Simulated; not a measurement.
# CePd3BTm2Te6, r2SCAN: a self-consistent calculation at fixed positions

Program: an electronic-structure code (development build), plane waves with its own PAW datasets. The cell is a stack of two films. It was generated, and needn't be a real material.

## Input

Lengths are in Å, energies in eV and positions fractional. Keys for the starting density, mixing and convergence are left out.

```yaml
crystal:
  lattice:
    - [4.178599, 0.058245, -0.031133]
    - [0.058186, 4.17007, 0.016938]
    - [-0.131882, 0.071823, 17.743846]
  atoms:
    - { symbol: Ce, position: [0.217932, 0.722509, 0.169645] }
    - { symbol: Pd, position: [0.685269, 0.214607, 0.180144] }
    - { symbol: Pd, position: [0.170243, 0.20007, 0.055049] }
    - { symbol: Pd, position: [0.717508, 0.686097, 0.060434] }
    - { symbol: B, position: [0.706124, 0.207412, 0.060777] }
    - { symbol: Tm, position: [0.3008, 0.942888, 0.735391] }
    - { symbol: Tm, position: [0.813465, 0.402552, 0.505064] }
    - { symbol: Te, position: [0.294257, 0.908068, 0.553899] }
    - { symbol: Te, position: [0.82544, 0.346949, 0.690936] }
    - { symbol: Te, position: [0.796114, 0.91148, 0.363336] }
    - { symbol: Te, position: [0.275591, 0.373785, 0.877441] }
    - { symbol: Te, position: [0.73562, 0.936237, 0.868111] }
    - { symbol: Te, position: [0.242938, 0.414569, 0.352446] }
kpoints:
  mp_grid: { grid: [4, 4, 1], shift: [0.0, 0.5, 0.0] }
magnetization:
  spin_polarized: false
scf:
  occupations: { method: fermi_dirac }
  lower_state_search: standard
hamiltonian:
  pseudopotentials: { kind: paw }
  xc: r2scan
basis:
  ecutwfc: 500
```

## Result

- Free energy: -95522.6733 eV per cell, -7347.8979 eV per atom (its zero depends on the PAW datasets)
- Energy extrapolated to zero smearing: -95522.2488 eV per cell
- Valence electrons: 211
- k-points at the start of the run: 8
- Spin: not polarised

Electrons near each atom are the smooth valence density's integral over a sphere (radii in Å: Ce 1.40, Pd 1.40, B 1.15, Tm 1.40, Te 1.40). The spheres may overlap, only waves up to 11 Å⁻¹ are summed, and the values aren't ionic charges.

| Atom | Electrons |
|---|---|
| Ce 1 | 9.39 |
| Pd 2 | 17.46 |
| Pd 3 | 17.57 |
| Pd 4 | 17.58 |
| B 5 | 3.20 |
| Tm 6 | 20.98 |
| Tm 7 | 20.83 |
| Te 8 | 14.28 |
| Te 9 | 14.31 |
| Te 10 | 14.17 |
| Te 11 | 14.18 |
| Te 12 | 14.21 |
| Te 13 | 14.18 |

Long-wave Fourier components of the smooth valence density, as its integral over the cell times exp(-iG·r), in electrons:

| h k l | d, Å | Re | Im |
|---|---|---|---|
| 0 0 1 | 17.742 | 6.01 | 1.31 |
| 0 0 2 | 8.871 | 4.79 | -12.8 |
| 0 0 3 | 5.914 | -14.0 | -31.8 |
| 0 0 4 | 4.436 | -8.46 | -16.8 |
| 1 0 0 | 4.177 | 3.64 | 7.85 |
| 0 1 0 | 4.169 | 9.13 | -20.3 |
| 1 0 -1 | 4.080 | -25.2 | -0.10 |
| 0 1 1 | 4.066 | 3.69 | 14.0 |
| 1 0 1 | 4.052 | 8.34 | -7.52 |
| 0 1 -1 | 4.051 | 11.4 | -15.7 |
| 1 0 -2 | 3.801 | 5.90 | 13.2 |
| 0 1 2 | 3.785 | -24.5 | -3.20 |
| 0 1 -2 | 3.761 | -15.5 | 0.44 |
| 1 0 2 | 3.757 | 16.1 | 15.1 |

This state isn't known to be the ground state.
